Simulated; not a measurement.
# Mn2O7Rb2Sr, a composed functional: a self-consistent calculation at fixed positions

Program: an electronic-structure code (development build), plane waves with its own PAW datasets. The cell is a known structure type with other elements put in, at an estimated volume. It was generated, and needn't be a real material.

## Input

Lengths are in Å, energies in eV and positions fractional. Keys for the starting density, mixing and convergence are left out.

```yaml
crystal:
  lattice:
    - [0.0, 4.004147, 0.0]
    - [4.004147, 0.0, 0.0]
    - [2.002073, 2.002073, -10.942638]
  atoms:
    - { symbol: Mn, position: [0.40372, 0.40372, 0.19256] }
    - { symbol: Mn, position: [0.59628, 0.59628, 0.80744] }
    - { symbol: O, position: [0.6798, 0.6798, 0.6404] }
    - { symbol: O, position: [0.3202, 0.3202, 0.3596] }
    - { symbol: O, position: [0.5, 0.5, 0.0] }
    - { symbol: O, position: [0.0862, 0.5862, 0.8276] }
    - { symbol: O, position: [0.5862, 0.0862, 0.8276] }
    - { symbol: O, position: [0.9138, 0.4138, 0.1724] }
    - { symbol: O, position: [0.4138, 0.9138, 0.1724] }
    - { symbol: Rb, position: [0.1934, 0.1934, 0.6132] }
    - { symbol: Rb, position: [0.8066, 0.8066, 0.3868] }
    - { symbol: Sr, position: [0.0, 0.0, 0.0] }
kpoints:
  mp_grid: { grid: [5, 5, 2], shift: [0.0, 0.0, 0.0] }
magnetization:
  spin_polarized: false
scf:
  occupations: { method: fermi_dirac, width: 0.035 }
  lower_state_search: "off"
hamiltonian:
  pseudopotentials: { kind: paw }
  xc: { exchange: slater, correlation: vwn5 }
basis:
  ecutwfc: 420
```

## Result

- Free energy: -21358.0369 eV per cell, -1779.8364 eV per atom (its zero depends on the PAW datasets)
- Energy extrapolated to zero smearing: -21358.0065 eV per cell
- Valence electrons: 100
- k-points at the start of the run: 18
- Spin: not polarised

Electrons near each atom are the smooth valence density's integral over a sphere (radii in Å: Mn 1.40, O 0.95, Rb 1.40, Sr 1.40). The spheres may overlap, only waves up to 11 Å⁻¹ are summed, and the values aren't ionic charges.

| Atom | Electrons |
|---|---|
| Mn 1 | 15.10 |
| Mn 2 | 15.10 |
| O 3 | 5.52 |
| O 4 | 5.52 |
| O 5 | 5.50 |
| O 6 | 5.51 |
| O 7 | 5.51 |
| O 8 | 5.51 |
| O 9 | 5.51 |
| Rb 10 | 7.49 |
| Rb 11 | 7.49 |
| Sr 12 | 8.00 |

Long-wave Fourier components of the smooth valence density, as its integral over the cell times exp(-iG·r), in electrons:

| h k l | d, Å | Re | Im |
|---|---|---|---|
| 0 0 1 | 10.943 | 16.3 | 0.00 |
| 0 0 2 | 5.471 | -19.1 | 0.00 |
| 0 1 0 | 3.939 | -18.7 | 0.00 |
| 0 1 1 | 3.939 | -18.7 | 0.00 |
| 1 0 0 | 3.939 | -18.7 | 0.00 |
| 1 0 1 | 3.939 | -18.7 | 0.00 |
| 0 0 3 | 3.647 | -14.5 | 0.00 |
| 0 1 2 | 3.510 | 6.70 | 0.00 |
| 0 1 -1 | 3.510 | 6.70 | 0.00 |
| 1 0 2 | 3.510 | 6.70 | 0.00 |
| 1 0 -1 | 3.510 | 6.70 | 0.00 |
| 0 1 3 | 2.954 | 21.0 | 0.00 |
| 0 1 -2 | 2.954 | 21.0 | 0.00 |
| 1 0 3 | 2.954 | 21.0 | 0.00 |

This state isn't known to be the ground state.
